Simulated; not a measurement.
# In5IrYb, r2SCAN: a self-consistent calculation at fixed positions

Program: an electronic-structure code (development build), plane waves with its own PAW datasets. The cell matches entry 7222791 of the Crystallography Open Database, at 1.046 times its volume per atom.

## Input

Lengths are in Å, energies in eV and positions fractional. Keys for the starting density, mixing and convergence are left out.

```yaml
crystal:
  lattice:
    - [4.68925481, 0.0, 0.0]
    - [0.0, 4.68925481, 0.0]
    - [0.0, 0.0, 7.51370964]
  atoms:
    - { symbol: In, position: [0.5, 0.5, 0.0] }
    - { symbol: Ir, position: [0.0, 0.0, 0.5] }
    - { symbol: In, position: [0.5, 0.0, 0.29974] }
    - { symbol: In, position: [0.0, 0.5, 0.29974] }
    - { symbol: In, position: [0.5, 0.0, 0.70026] }
    - { symbol: In, position: [0.0, 0.5, 0.70026] }
    - { symbol: Yb, position: [0.0, 0.0, 0.0] }
kpoints:
  mp_grid: { grid: [4, 4, 3], shift: [0.5, 0.5, 0.5] }
magnetization:
  spin_polarized: true
scf:
  occupations: { method: fermi_dirac, width: 0.0243 }
hamiltonian:
  pseudopotentials: { kind: paw }
  xc: r2scan
basis:
  ecutwfc: 500
```

## Result

- Free energy: -53816.9185 eV per cell, -7688.1312 eV per atom (its zero depends on the PAW datasets)
- Energy extrapolated to zero smearing: -53816.9143 eV per cell
- Valence electrons: 106
- k-points at the start of the run: 6
- Spin: collinear, with every site's spin moment under 0.01 μB

Electrons near each atom are the smooth valence density's integral over a sphere (radii in Å: In 1.40, Ir 1.40, Yb 1.40). The spheres may overlap, only waves up to 11 Å⁻¹ are summed, and the values aren't ionic charges.

| Atom | Electrons |
|---|---|
| In 1 | 11.48 |
| Ir 2 | 16.01 |
| In 3 | 11.50 |
| In 4 | 11.50 |
| In 5 | 11.50 |
| In 6 | 11.50 |
| Yb 7 | 22.05 |

Long-wave Fourier components of the smooth valence density, as the integral over the cell of the density times exp(-iG·r), in electrons:

| h k l | d, Å | Re | Im |
|---|---|---|---|
| 0 0 1 | 7.514 | 3.99 | 0.00 |
| 0 1 0 | 4.689 | 23.6 | 0.00 |
| 1 0 0 | 4.689 | 23.6 | 0.00 |
| 0 1 1 | 3.978 | -3.01 | 0.00 |
| 0 1 -1 | 3.978 | -3.01 | 0.00 |
| 1 0 1 | 3.978 | -3.01 | 0.00 |
| 1 0 -1 | 3.978 | -3.01 | 0.00 |
| 0 0 2 | 3.757 | 10.5 | 0.00 |
| 1 1 0 | 3.316 | 3.62 | 0.00 |
| 1 -1 0 | 3.316 | 3.62 | 0.00 |
| 1 1 1 | 3.034 | 23.4 | 0.00 |
| 1 1 -1 | 3.034 | 23.4 | 0.00 |
| 1 -1 1 | 3.034 | 23.4 | 0.00 |
| 1 -1 -1 | 3.034 | 23.4 | 0.00 |

This state isn't known to be the ground state.
